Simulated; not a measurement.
# Ag4Ba4, PBEsol with spin-orbit coupling: a self-consistent calculation at fixed positions

Program: an electronic-structure code (development build), plane waves with its own PAW datasets. The cell matches entry 2105337 of the Crystallography Open Database, at 1.043 times its volume per atom.

## Input

Lengths are in Å, energies in eV and positions fractional. Keys for the starting density, mixing and convergence are left out.

```yaml
crystal:
  lattice:
    - [8.778649, 0.0, 0.0]
    - [0.0, 5.052008, 0.0]
    - [0.0, 0.0, 6.744461]
  atoms:
    - { symbol: Ag, position: [0.033, 0.25, 0.631] }
    - { symbol: Ag, position: [0.467, 0.75, 0.131] }
    - { symbol: Ag, position: [0.533, 0.25, 0.869] }
    - { symbol: Ag, position: [0.967, 0.75, 0.369] }
    - { symbol: Ba, position: [0.18, 0.25, 0.129] }
    - { symbol: Ba, position: [0.32, 0.75, 0.629] }
    - { symbol: Ba, position: [0.68, 0.25, 0.371] }
    - { symbol: Ba, position: [0.82, 0.75, 0.871] }
kpoints:
  mp_grid: { grid: [2, 4, 3], shift: [0.0, 0.5, 0.5] }
magnetization:
  noncollinear: true
  spin_orbit: true
scf:
  occupations: { method: fermi_dirac }
hamiltonian:
  pseudopotentials: { kind: paw_fr }
  xc: pbesol
basis:
  ecutwfc: 420
```

## Result

- Free energy: -53569.0479 eV per cell, -6696.1310 eV per atom (its zero depends on the PAW datasets)
- Energy extrapolated to zero smearing: -53568.9592 eV per cell
- Valence electrons: 116
- k-points at the start of the run: 8
- Spin: spinor wavefunctions, with every site's spin moment under 0.01 μB

Electrons near each atom are the smooth valence density's integral over a sphere (radii in Å: Ag 1.40, Ba 1.40). The spheres may overlap, only waves up to 11 Å⁻¹ are summed, and the values aren't ionic charges.

| Atom | Electrons |
|---|---|
| Ag 1 | 17.98 |
| Ag 2 | 17.98 |
| Ag 3 | 17.98 |
| Ag 4 | 17.98 |
| Ba 5 | 7.32 |
| Ba 6 | 7.32 |
| Ba 7 | 7.32 |
| Ba 8 | 7.32 |

Long-wave Fourier components of the smooth valence density, as the integral over the cell of the density times exp(-iG·r), in electrons:

| h k l | d, Å | Re | Im |
|---|---|---|---|
| 1 0 1 | 5.348 | -36.3 | 0.00 |
| 1 0 -1 | 5.348 | -36.3 | 0.00 |
| 2 0 0 | 4.389 | 42.5 | 0.00 |
| 0 1 1 | 4.043 | 29.1 | 0.00 |
| 0 1 -1 | 4.043 | -29.1 | 0.00 |
| 2 0 1 | 3.679 | 6.58 | 0.00 |
| 2 0 -1 | 3.679 | -6.58 | 0.00 |
| 1 1 1 | 3.673 | -3.56 | 0.00 |
| 1 1 -1 | 3.673 | -3.56 | 0.00 |
| 1 -1 1 | 3.673 | 3.56 | 0.00 |
| 1 -1 -1 | 3.673 | 3.56 | 0.00 |
| 0 0 2 | 3.372 | -5.18 | 0.00 |
| 2 1 0 | 3.313 | -34.2 | 0.00 |
| 2 -1 0 | 3.313 | 34.2 | 0.00 |

This state isn't known to be the ground state.
